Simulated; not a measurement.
# F12Sb2Mn, r2SCAN: a self-consistent calculation at fixed positions

Program: an electronic-structure code (development build), plane waves with its own PAW datasets. The cell is strained, with displaced atoms. It was generated, and needn't be a real material.

## Input

Lengths are in Å, energies in eV and positions fractional. Keys for the starting density, mixing and convergence are left out.

```yaml
crystal:
  lattice:
    - [5.059298, 0.052768, -0.073225]
    - [2.552794, 4.899939, -0.034698]
    - [0.033545, 2.672132, 8.754182]
  atoms:
    - { symbol: F, position: [0.947138, 0.227944, 0.58107] }
    - { symbol: F, position: [0.040492, 0.744509, 0.416644] }
    - { symbol: F, position: [0.909835, 0.269217, 0.883755] }
    - { symbol: F, position: [0.006402, 0.799376, 0.122073] }
    - { symbol: Sb, position: [0.244936, 0.991997, 0.775301] }
    - { symbol: Sb, position: [0.763922, 0.04068, 0.233561] }
    - { symbol: F, position: [0.544587, 0.747707, 0.932006] }
    - { symbol: F, position: [0.439927, 0.247377, 0.056753] }
    - { symbol: Mn, position: [0.521089, 0.499851, 0.488743] }
    - { symbol: F, position: [0.523982, 0.759794, 0.624064] }
    - { symbol: F, position: [0.514012, 0.2542, 0.365564] }
    - { symbol: F, position: [0.028098, 0.762327, 0.7879] }
    - { symbol: F, position: [0.975161, 0.254802, 0.211922] }
    - { symbol: F, position: [0.360546, 0.297985, 0.686589] }
    - { symbol: F, position: [0.611374, 0.752643, 0.321779] }
kpoints:
  mp_grid: { grid: [4, 4, 2], shift: [0.5, 0.5, 0.0] }
magnetization:
  spin_polarized: false
scf:
  occupations: { method: fermi_dirac }
  lower_state_search: "off"
hamiltonian:
  pseudopotentials: { kind: paw }
  xc: r2scan
basis:
  ecutwfc: 500
```

## Result

- Free energy: -26616.7479 eV per cell, -1774.4499 eV per atom (its zero depends on the PAW datasets)
- Energy extrapolated to zero smearing: -26616.6140 eV per cell
- Valence electrons: 129
- k-points at the start of the run: 16
- Spin: not polarised

Electrons near each atom are the smooth valence density's integral over a sphere (radii in Å: F 0.96, Sb 1.40, Mn 1.40). The spheres may overlap, only waves up to 11 Å⁻¹ are summed, and the values aren't ionic charges.

| Atom | Electrons |
|---|---|
| F 1 | 6.76 |
| F 2 | 6.76 |
| F 3 | 6.62 |
| F 4 | 6.75 |
| Sb 5 | 13.43 |
| Sb 6 | 13.77 |
| F 7 | 6.76 |
| F 8 | 6.68 |
| Mn 9 | 14.31 |
| F 10 | 6.68 |
| F 11 | 6.77 |
| F 12 | 6.67 |
| F 13 | 6.71 |
| F 14 | 6.70 |
| F 15 | 6.75 |

Long-wave Fourier components of the smooth valence density, as the integral over the cell of the density times exp(-iG·r), in electrons:

| h k l | d, Å | Re | Im |
|---|---|---|---|
| 0 0 1 | 8.752 | -11.4 | -1.00 |
| 0 1 1 | 4.726 | 12.3 | -2.58 |
| 0 1 0 | 4.660 | 10.1 | -2.15 |
| 1 1 0 | 4.480 | 15.9 | -1.22 |
| 1 0 0 | 4.413 | -7.68 | 5.21 |
| 0 0 2 | 4.376 | -12.8 | 3.89 |
| 1 1 1 | 4.216 | 15.3 | -1.71 |
| 1 0 -1 | 4.200 | -10.9 | -1.57 |
| 1 1 -1 | 3.793 | -35.5 | 3.01 |
| 0 1 2 | 3.791 | -39.1 | -1.11 |
| 1 0 1 | 3.724 | 37.1 | -1.93 |
| 0 1 -1 | 3.690 | 18.0 | -0.40 |
| 1 0 -2 | 3.369 | -14.0 | 5.85 |
| 1 1 2 | 3.356 | 13.3 | -0.07 |

This state isn't known to be the ground state. Spin polarisation was switched off, and a magnetic state may lie much lower.
